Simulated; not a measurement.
# Sr7S8, PBE: a self-consistent calculation at fixed positions

Program: an electronic-structure code (development build), plane waves with its own PAW datasets. The cell is a crystal's, with a point defect. It was generated, and needn't be a real material.

## Input

Lengths are in Å, energies in eV and positions fractional. Keys for the starting density, mixing and convergence are left out.

```yaml
crystal:
  lattice:
    - [0.0, 6.04228311, 6.04228311]
    - [6.04228311, 0.0, 6.04228311]
    - [6.04228311, 6.04228311, 0.0]
  atoms:
    - { symbol: Sr, position: [0.0, 0.0, 0.5] }
    - { symbol: Sr, position: [0.0, 0.5, 0.0] }
    - { symbol: Sr, position: [0.0, 0.5, 0.5] }
    - { symbol: Sr, position: [0.5, 0.0, 0.0] }
    - { symbol: Sr, position: [0.5, 0.0, 0.5] }
    - { symbol: Sr, position: [0.5, 0.5, 0.0] }
    - { symbol: Sr, position: [0.5, 0.5, 0.5] }
    - { symbol: S, position: [0.25, 0.25, 0.25] }
    - { symbol: S, position: [0.25, 0.25, 0.75], spin: 0.3333 }
    - { symbol: S, position: [0.25, 0.75, 0.25], spin: 0.3333 }
    - { symbol: S, position: [0.25, 0.75, 0.75], spin: 0.3333 }
    - { symbol: S, position: [0.75, 0.25, 0.25], spin: 0.3333 }
    - { symbol: S, position: [0.75, 0.25, 0.75], spin: 0.3333 }
    - { symbol: S, position: [0.75, 0.75, 0.25], spin: 0.3333 }
    - { symbol: S, position: [0.75, 0.75, 0.75] }
kpoints:
  mp_grid: { grid: [3, 3, 3], shift: [0.0, 0.0, 0.0] }
magnetization:
  spin_polarized: true
scf:
  occupations: { method: gaussian, width: 0.0811 }
hamiltonian:
  pseudopotentials: { kind: paw }
  xc: pbe
basis:
  ecutwfc: 420
```

## Result

- Free energy: -32053.2849 eV per cell, -2136.8857 eV per atom (its zero depends on the PAW datasets)
- Energy extrapolated to zero smearing: -32053.2714 eV per cell
- Valence electrons: 118
- k-points at the start of the run: 4
- Spin: collinear
- Total spin moment of the cell: about 1.3 μB

Electrons near each atom are the smooth valence density's integral over a sphere (radii in Å: Sr 1.40, S 1.32). The spheres may overlap, only waves up to 11 Å⁻¹ are summed, and the values aren't ionic charges. The spin moments are the program's own, from other spheres that don't overlap.

| Atom | Electrons | Spin moment, μB |
|---|---|---|
| Sr 1 | 8.03 | 0.00 |
| Sr 2 | 8.03 | 0.00 |
| Sr 3 | 8.03 | 0.00 |
| Sr 4 | 8.03 | 0.00 |
| Sr 5 | 8.03 | 0.00 |
| Sr 6 | 8.03 | 0.00 |
| Sr 7 | 8.05 | 0.01 |
| S 8 | 5.35 | 0.00 |
| S 9 | 5.25 | 0.19 |
| S 10 | 5.25 | 0.19 |
| S 11 | 5.25 | 0.19 |
| S 12 | 5.25 | 0.19 |
| S 13 | 5.25 | 0.19 |
| S 14 | 5.25 | 0.19 |
| S 15 | 5.35 | 0.00 |

Long-wave Fourier components of the smooth valence density, as its integral over the cell times exp(-iG·r), in electrons:

| h k l | d, Å | Re | Im |
|---|---|---|---|
| 0 0 1 | 6.977 | -8.23 | 0.00 |
| 0 1 0 | 6.977 | -8.23 | 0.00 |
| 1 0 0 | 6.977 | -8.23 | 0.00 |
| 1 1 1 | 6.977 | -8.23 | 0.00 |
| 0 1 1 | 6.042 | -7.76 | 0.00 |
| 1 0 1 | 6.042 | -7.76 | 0.00 |
| 1 1 0 | 6.042 | -7.76 | 0.00 |
| 0 1 -1 | 4.272 | -6.29 | 0.00 |
| 1 0 -1 | 4.272 | -6.29 | 0.00 |
| 1 1 2 | 4.272 | -6.29 | 0.00 |
| 1 2 1 | 4.272 | -6.29 | 0.00 |
| 1 -1 0 | 4.272 | -6.29 | 0.00 |
| 2 1 1 | 4.272 | -6.29 | 0.00 |
| 0 1 2 | 3.644 | -5.57 | 0.00 |

This state isn't known to be the ground state.
